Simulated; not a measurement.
# K2F6YRbS, PBE: a self-consistent calculation at fixed positions

Program: an electronic-structure code (development build), plane waves with its own PAW datasets. The cell is a crystal's, with a point defect. It was generated, and needn't be a real material.

## Input

Lengths are in Å, energies in eV and positions fractional. Keys for the starting density, mixing and convergence are left out.

```yaml
crystal:
  lattice:
    - [0.012584, 4.9582, 4.965342]
    - [4.963248, 0.010577, 4.967348]
    - [4.962536, 4.959495, 0.011289]
  atoms:
    - { symbol: K, position: [0.253418, 0.261149, 0.257799] }
    - { symbol: K, position: [0.737659, 0.730215, 0.781829] }
    - { symbol: F, position: [0.81301, 0.227204, 0.210518] }
    - { symbol: F, position: [0.215347, 0.816674, 0.213786] }
    - { symbol: F, position: [0.214042, 0.784239, 0.780611] }
    - { symbol: F, position: [0.793829, 0.204304, 0.769075] }
    - { symbol: F, position: [0.210997, 0.228532, 0.820335] }
    - { symbol: F, position: [0.783124, 0.789835, 0.205289] }
    - { symbol: "Y", position: [0.986764, 0.010131, 0.011601] }
    - { symbol: Rb, position: [0.489799, 0.505039, 0.505983] }
    - { symbol: S, position: [0.602947, 0.408603, 0.102391] }
kpoints:
  mp_grid: { grid: [3, 3, 3], shift: [0.5, 0.0, 0.5] }
magnetization:
  spin_polarized: false
scf:
  occupations: { method: fermi_dirac }
  lower_state_search: "off"
hamiltonian:
  pseudopotentials: { kind: paw }
  xc: pbe
basis:
  ecutwfc: 420
```

## Result

- Free energy: -15954.3495 eV per cell, -1450.3954 eV per atom (its zero depends on the PAW datasets)
- Energy extrapolated to zero smearing: -15954.3495 eV per cell
- Valence electrons: 86
- k-points at the start of the run: 14
- Spin: not polarised

Electrons near each atom are the smooth valence density's integral over a sphere (radii in Å: K 1.40, F 0.96, Y 1.40, Rb 1.40, S 1.32). The spheres may overlap, only waves up to 11 Å⁻¹ are summed, and the values aren't ionic charges.

| Atom | Electrons |
|---|---|
| K 1 | 7.84 |
| K 2 | 7.93 |
| F 3 | 6.86 |
| F 4 | 6.70 |
| F 5 | 6.68 |
| F 6 | 6.70 |
| F 7 | 6.69 |
| F 8 | 6.71 |
| Y 9 | 9.18 |
| Rb 10 | 7.51 |
| S 11 | 6.03 |

Long-wave Fourier components of the smooth valence density, as its integral over the cell times exp(-iG·r), in electrons:

| h k l | d, Å | Re | Im |
|---|---|---|---|
| 1 1 1 | 5.737 | 8.92 | -3.64 |
| 0 1 0 | 5.721 | 5.49 | -3.32 |
| 0 0 1 | 5.720 | 16.4 | -3.26 |
| 1 0 0 | 5.718 | 7.09 | 2.52 |
| 1 1 0 | 4.961 | 19.0 | -3.01 |
| 0 1 1 | 4.957 | 10.1 | -1.61 |
| 1 0 1 | 4.954 | 13.1 | 4.24 |
| 1 2 1 | 3.511 | 7.95 | 1.41 |
| 2 1 1 | 3.509 | 10.2 | 3.30 |
| 1 1 2 | 3.508 | 11.4 | -8.11 |
| 0 1 -1 | 3.502 | 12.4 | -1.10 |
| 1 0 -1 | 3.502 | 11.0 | 2.23 |
| 1 -1 0 | 3.500 | 15.5 | -0.88 |
| 2 2 1 | 2.995 | -5.24 | -0.88 |

This state isn't known to be the ground state.
